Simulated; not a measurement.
# Lu2Si2O7, PBE: a self-consistent calculation at fixed positions

Program: an electronic-structure code (development build), plane waves with its own PAW datasets. The cell is disordered. It was generated, and needn't be a real material.

## Input

Lengths are in Å, energies in eV and positions fractional. Keys for the starting density, mixing and convergence are left out.

```yaml
crystal:
  lattice:
    - [5.729314, -0.066661, -0.084436]
    - [0.23389, 5.240887, 0.796823]
    - [0.961273, -0.310897, 4.692237]
  atoms:
    - { symbol: Lu, position: [0.932857, 0.662828, 0.216331] }
    - { symbol: Lu, position: [0.687712, 0.191312, 0.944316] }
    - { symbol: Si, position: [0.000841, 0.14028, 0.415231] }
    - { symbol: Si, position: [0.227422, 0.738713, 0.641039] }
    - { symbol: O, position: [0.267533, 0.333442, 0.137502] }
    - { symbol: O, position: [0.574231, 0.928522, 0.556221] }
    - { symbol: O, position: [0.110212, 0.361497, 0.708143] }
    - { symbol: O, position: [0.572641, 0.588506, 0.633277] }
    - { symbol: O, position: [0.253361, 0.102476, 0.886505] }
    - { symbol: O, position: [0.329331, 0.911279, 0.202137] }
    - { symbol: O, position: [0.455049, 0.605262, 0.114005] }
kpoints:
  mp_grid: { grid: [3, 4, 4], shift: [0.0, 0.5, 0.5] }
magnetization:
  spin_polarized: false
scf:
  occupations: { method: fermi_dirac }
  lower_state_search: "off"
hamiltonian:
  pseudopotentials: { kind: paw }
  xc: pbe
basis:
  ecutwfc: 420
```

## Result

- Free energy: -34692.8580 eV per cell, -3153.8962 eV per atom (its zero depends on the PAW datasets)
- Energy extrapolated to zero smearing: -34692.7435 eV per cell
- Valence electrons: 100
- k-points at the start of the run: 24
- Spin: not polarised

Electrons near each atom are the smooth valence density's integral over a sphere (radii in Å: Lu 1.40, Si 1.40, O 0.95). The spheres may overlap, only waves up to 11 Å⁻¹ are summed, and the values aren't ionic charges.

| Atom | Electrons |
|---|---|
| Lu 1 | 22.78 |
| Lu 2 | 22.65 |
| Si 3 | 3.34 |
| Si 4 | 3.16 |
| O 5 | 5.50 |
| O 6 | 5.42 |
| O 7 | 5.50 |
| O 8 | 5.45 |
| O 9 | 5.40 |
| O 10 | 5.47 |
| O 11 | 5.38 |

Long-wave Fourier components of the smooth valence density, as the integral over the cell of the density times exp(-iG·r), in electrons:

| h k l | d, Å | Re | Im |
|---|---|---|---|
| 1 0 0 | 5.629 | 0.43 | 10.6 |
| 0 1 0 | 5.284 | -3.31 | -1.81 |
| 0 0 1 | 4.697 | 23.4 | -10.8 |
| 1 0 1 | 3.987 | -5.45 | -8.63 |
| 1 1 0 | 3.879 | -8.39 | 10.7 |
| 1 -1 0 | 3.827 | -14.4 | -9.49 |
| 0 1 1 | 3.674 | 26.7 | -7.95 |
| 0 1 -1 | 3.367 | -20.7 | -26.4 |
| 1 1 1 | 3.319 | 17.9 | 26.9 |
| 1 0 -1 | 3.318 | -0.83 | 21.5 |
| 1 -1 1 | 3.061 | -29.8 | -10.8 |
| 1 -1 -1 | 2.881 | 6.00 | -6.47 |
| 2 0 0 | 2.815 | -1.46 | -3.50 |
| 1 1 -1 | 2.744 | 2.82 | 0.16 |

This state isn't known to be the ground state.
